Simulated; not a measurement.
# H8N4Na4, a composed functional: a self-consistent calculation at fixed positions

Program: an electronic-structure code (development build), plane waves with its own PAW datasets. The cell is strained, with displaced atoms. It was generated, and needn't be a real material.

## Input

Lengths are in Å, energies in eV and positions fractional. Keys for the starting density, mixing and convergence are left out.

```yaml
crystal:
  lattice:
    - [-4.369296, -0.001524, 3.913365]
    - [4.375109, 0.016805, 3.919818]
    - [0.013615, 5.113563, 3.926502]
  atoms:
    - { symbol: H, position: [0.334709, 0.417757, 0.881861] }
    - { symbol: H, position: [0.311849, 0.223784, 0.099921] }
    - { symbol: H, position: [0.582986, 0.661406, 0.112175] }
    - { symbol: H, position: [0.777972, 0.705212, 0.884292] }
    - { symbol: H, position: [0.404706, 0.823723, 0.62314] }
    - { symbol: H, position: [0.448612, 0.028389, 0.385647] }
    - { symbol: H, position: [0.169724, 0.587926, 0.383213] }
    - { symbol: H, position: [0.973075, 0.545958, 0.61522] }
    - { symbol: "N", position: [0.237315, 0.231694, 0.000425] }
    - { symbol: "N", position: [0.769062, 0.758093, 0.000582] }
    - { symbol: "N", position: [0.498769, 0.017831, 0.495459] }
    - { symbol: "N", position: [0.974722, 0.485861, 0.502968] }
    - { symbol: Na, position: [0.864364, 0.860951, 0.286783] }
    - { symbol: Na, position: [0.131384, 0.146641, 0.718716] }
    - { symbol: Na, position: [0.897666, 0.400786, 0.20064] }
    - { symbol: Na, position: [0.593237, 0.114563, 0.79114] }
kpoints:
  mp_grid: { grid: [4, 4, 4], shift: [0.5, 0.5, 0.0] }
magnetization:
  spin_polarized: false
scf:
  occupations: { method: fermi_dirac, width: 0.1409 }
  lower_state_search: "off"
hamiltonian:
  pseudopotentials: { kind: paw }
  xc:
    exchange: { pbe: { weight: 1.0, kappa: 1.13, mu: 0.2575 } }
    correlation: pbe
basis:
  ecutwfc: 420
```

## Result

- Free energy: -7652.7822 eV per cell, -478.2989 eV per atom (its zero depends on the PAW datasets)
- Energy extrapolated to zero smearing: -7652.7821 eV per cell
- Valence electrons: 64
- k-points at the start of the run: 32
- Spin: not polarised

Electrons near each atom are the smooth valence density's integral over a sphere (radii in Å: H 0.66, N 1.02, Na 1.40). The spheres may overlap, only waves up to 11 Å⁻¹ are summed, and the values aren't ionic charges.

| Atom | Electrons |
|---|---|
| H 1 | 1.10 |
| H 2 | 1.24 |
| H 3 | 1.10 |
| H 4 | 1.23 |
| H 5 | 1.01 |
| H 6 | 1.36 |
| H 7 | 1.01 |
| H 8 | 1.19 |
| N 9 | 5.48 |
| N 10 | 5.46 |
| N 11 | 5.46 |
| N 12 | 5.39 |
| Na 13 | 8.44 |
| Na 14 | 8.45 |
| Na 15 | 8.43 |
| Na 16 | 8.43 |

Long-wave Fourier components of the smooth valence density, as its integral over the cell times exp(-iG·r), in electrons:

| h k l | d, Å | Re | Im |
|---|---|---|---|
| 0 0 1 | 5.106 | 1.11 | 0.20 |
| 0 1 1 | 5.081 | 9.61 | 8.08 |
| 1 0 1 | 5.063 | 9.41 | -8.96 |
| 1 0 0 | 5.063 | 9.72 | 8.49 |
| 0 1 0 | 5.056 | 8.72 | -9.54 |
| 1 -1 0 | 4.372 | 0.08 | -1.87 |
| 1 1 1 | 3.917 | -0.07 | 0.09 |
| 1 -1 -1 | 3.328 | 12.3 | -0.10 |
| 1 -1 1 | 3.314 | 12.1 | -0.02 |
| 1 1 2 | 3.114 | -24.7 | -0.68 |
| 1 1 0 | 3.102 | -23.1 | -0.46 |
| 0 1 2 | 2.948 | -11.3 | 12.9 |
| 1 0 2 | 2.940 | -10.6 | -11.9 |
| 1 0 -1 | 2.939 | -10.9 | 11.5 |

This state isn't known to be the ground state.
